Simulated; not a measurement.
# RbO4H8, a composed functional: a self-consistent calculation at fixed positions

Program: an electronic-structure code (development build), plane waves with its own PAW datasets. The system is an isolated atom, molecule or cluster in a periodic box.

## Input

Lengths are in Å, energies in eV and positions fractional. Keys for the starting density, mixing and convergence are left out.

```yaml
crystal:
  lattice:
    - [18.243728, 0.0, 0.0]
    - [0.0, 18.349857, 0.0]
    - [0.0, 0.0, 17.872664]
  atoms:
    - { symbol: Rb, position: [0.522281058, 0.505475875, 0.513114065] }
    - { symbol: O, position: [0.571452946, 0.623489062, 0.614922923] }
    - { symbol: H, position: [0.58357915, 0.619015012, 0.664682017] }
    - { symbol: H, position: [0.579528631, 0.673402054, 0.598697602] }
    - { symbol: O, position: [0.618802666, 0.492808731, 0.38741138] }
    - { symbol: H, position: [0.671502133, 0.479431362, 0.391887155] }
    - { symbol: H, position: [0.607658181, 0.501009022, 0.335317983] }
    - { symbol: O, position: [0.373279772, 0.545654967, 0.459142247] }
    - { symbol: H, position: [0.328497867, 0.558651301, 0.490155841] }
    - { symbol: H, position: [0.360643274, 0.553029978, 0.404820436] }
    - { symbol: O, position: [0.514082161, 0.371218856, 0.59270587] }
    - { symbol: H, position: [0.5261314, 0.362044011, 0.646911721] }
    - { symbol: H, position: [0.497898944, 0.326597946, 0.574988634] }
kpoints:
  mp_grid: { grid: [1, 1, 1], shift: [0.0, 0.0, 0.0] }
magnetization:
  spin_polarized: true
scf:
  occupations: { method: fermi_dirac, width: 0.0508 }
hamiltonian:
  pseudopotentials: { kind: paw }
  xc: { exchange: r2scan, correlation: pbesol }
basis:
  ecutwfc: 500
```

## Result

- Free energy: -5692.5971 eV per cell, -437.8921 eV per atom (its zero depends on the PAW datasets)
- Energy extrapolated to zero smearing: -5692.5951 eV per cell
- Valence electrons: 41
- k-points at the start of the run: 1
- Spin: collinear, with every site's spin moment under 0.01 μB

Electrons near each atom are the smooth valence density's integral over a sphere (radii in Å: Rb 1.40, O 0.95, H 0.66). The spheres may overlap, only waves up to 11 Å⁻¹ are summed, and the values aren't ionic charges.

| Atom | Electrons |
|---|---|
| Rb 1 | 7.46 |
| O 2 | 6.05 |
| H 3 | 1.18 |
| H 4 | 1.04 |
| O 5 | 5.99 |
| H 6 | 0.98 |
| H 7 | 1.06 |
| O 8 | 5.93 |
| H 9 | 0.93 |
| H 10 | 0.95 |
| O 11 | 6.02 |
| H 12 | 0.95 |
| H 13 | 1.17 |

Long-wave Fourier components of the smooth valence density, as its integral over the cell times exp(-iG·r), in electrons:

| h k l | d, Å | Re | Im |
|---|---|---|---|
| 0 1 0 | 18.350 | -34.9 | 2.02 |
| 1 0 0 | 18.244 | -34.5 | 5.05 |
| 0 0 1 | 17.873 | -34.2 | 3.05 |
| 1 1 0 | 12.938 | 28.9 | -4.74 |
| 1 -1 0 | 12.938 | 29.0 | -3.15 |
| 0 1 1 | 12.803 | 29.3 | -1.63 |
| 0 1 -1 | 12.803 | 29.5 | -1.51 |
| 1 0 1 | 12.767 | 28.0 | -7.30 |
| 1 0 -1 | 12.767 | 29.6 | 1.82 |
| 1 1 1 | 10.480 | -25.1 | 2.25 |
| 1 1 -1 | 10.480 | -24.5 | 2.73 |
| 1 -1 1 | 10.480 | -24.1 | 5.17 |
| 1 -1 -1 | 10.480 | -24.1 | -2.23 |
| 0 2 0 | 9.175 | 20.8 | -4.11 |

This state isn't known to be the ground state.
